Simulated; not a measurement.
# Cl2B6Si4, r2SCAN: a self-consistent calculation at fixed positions

Program: an electronic-structure code (development build), plane waves with its own PAW datasets. The cell is a known structure type with other elements put in, then strained and with its atoms displaced. It was generated, and needn't be a real material.

## Input

Lengths are in Å, energies in eV and positions fractional. Keys for the starting density, mixing and convergence are left out.

```yaml
crystal:
  lattice:
    - [3.55284, -0.009267, 0.020169]
    - [-1.784446, 3.060425, -0.018979]
    - [0.079778, -0.040627, 14.306917]
  atoms:
    - { symbol: Cl, position: [0.944245, 0.983939, 0.493426] }
    - { symbol: Cl, position: [0.945587, 0.989416, 0.986194] }
    - { symbol: B, position: [0.655328, 0.765547, 0.24975] }
    - { symbol: B, position: [0.843668, 0.661225, 0.762546] }
    - { symbol: B, position: [0.207435, 0.837672, 0.251506] }
    - { symbol: B, position: [0.37182, 0.21824, 0.747114] }
    - { symbol: B, position: [0.19921, 0.310905, 0.239075] }
    - { symbol: B, position: [0.828762, 0.13171, 0.745075] }
    - { symbol: Si, position: [0.667544, 0.304059, 0.359712] }
    - { symbol: Si, position: [0.318036, 0.637196, 0.886955] }
    - { symbol: Si, position: [0.635404, 0.347822, 0.114099] }
    - { symbol: Si, position: [0.367024, 0.670445, 0.634125] }
kpoints:
  mp_grid: { grid: [6, 6, 2], shift: [0.5, 0.0, 0.0] }
magnetization:
  spin_polarized: false
scf:
  occupations: { method: fermi_dirac }
  lower_state_search: "off"
hamiltonian:
  pseudopotentials: { kind: paw }
  xc: r2scan
basis:
  ecutwfc: 500
```

## Result

- Free energy: -5654.1714 eV per cell, -471.1810 eV per atom (its zero depends on the PAW datasets)
- Energy extrapolated to zero smearing: -5654.1147 eV per cell
- Valence electrons: 48
- k-points at the start of the run: 36
- Spin: not polarised

Electrons near each atom are the smooth valence density's integral over a sphere (radii in Å: Cl 1.28, B 1.15, Si 1.40). The spheres may overlap, only waves up to 11 Å⁻¹ are summed, and the values aren't ionic charges.

| Atom | Electrons |
|---|---|
| Cl 1 | 6.20 |
| Cl 2 | 6.33 |
| B 3 | 3.31 |
| B 4 | 3.23 |
| B 5 | 3.24 |
| B 6 | 3.23 |
| B 7 | 3.31 |
| B 8 | 3.21 |
| Si 9 | 3.15 |
| Si 10 | 3.12 |
| Si 11 | 3.01 |
| Si 12 | 3.08 |

Long-wave Fourier components of the smooth valence density, as its integral over the cell times exp(-iG·r), in electrons:

| h k l | d, Å | Re | Im |
|---|---|---|---|
| 0 0 1 | 14.306 | 1.00 | 0.19 |
| 0 0 2 | 7.153 | -3.37 | 1.34 |
| 0 0 3 | 4.769 | 0.54 | 0.92 |
| 0 0 4 | 3.576 | 12.5 | 2.11 |
| 1 -1 0 | 3.078 | 7.35 | 1.65 |
| 1 0 0 | 3.064 | 4.77 | 2.23 |
| 0 1 0 | 3.056 | 5.75 | 0.56 |
| 1 -1 1 | 3.017 | -0.62 | -0.16 |
| 1 -1 -1 | 3.002 | 1.02 | -0.18 |
| 1 0 1 | 3.001 | -0.62 | 0.46 |
| 1 0 -1 | 2.992 | 0.61 | -0.89 |
| 0 1 -1 | 2.992 | -0.56 | -0.24 |
| 0 1 1 | 2.985 | -0.53 | 0.05 |
| 0 0 5 | 2.861 | -0.75 | 0.69 |

This state isn't known to be the ground state.
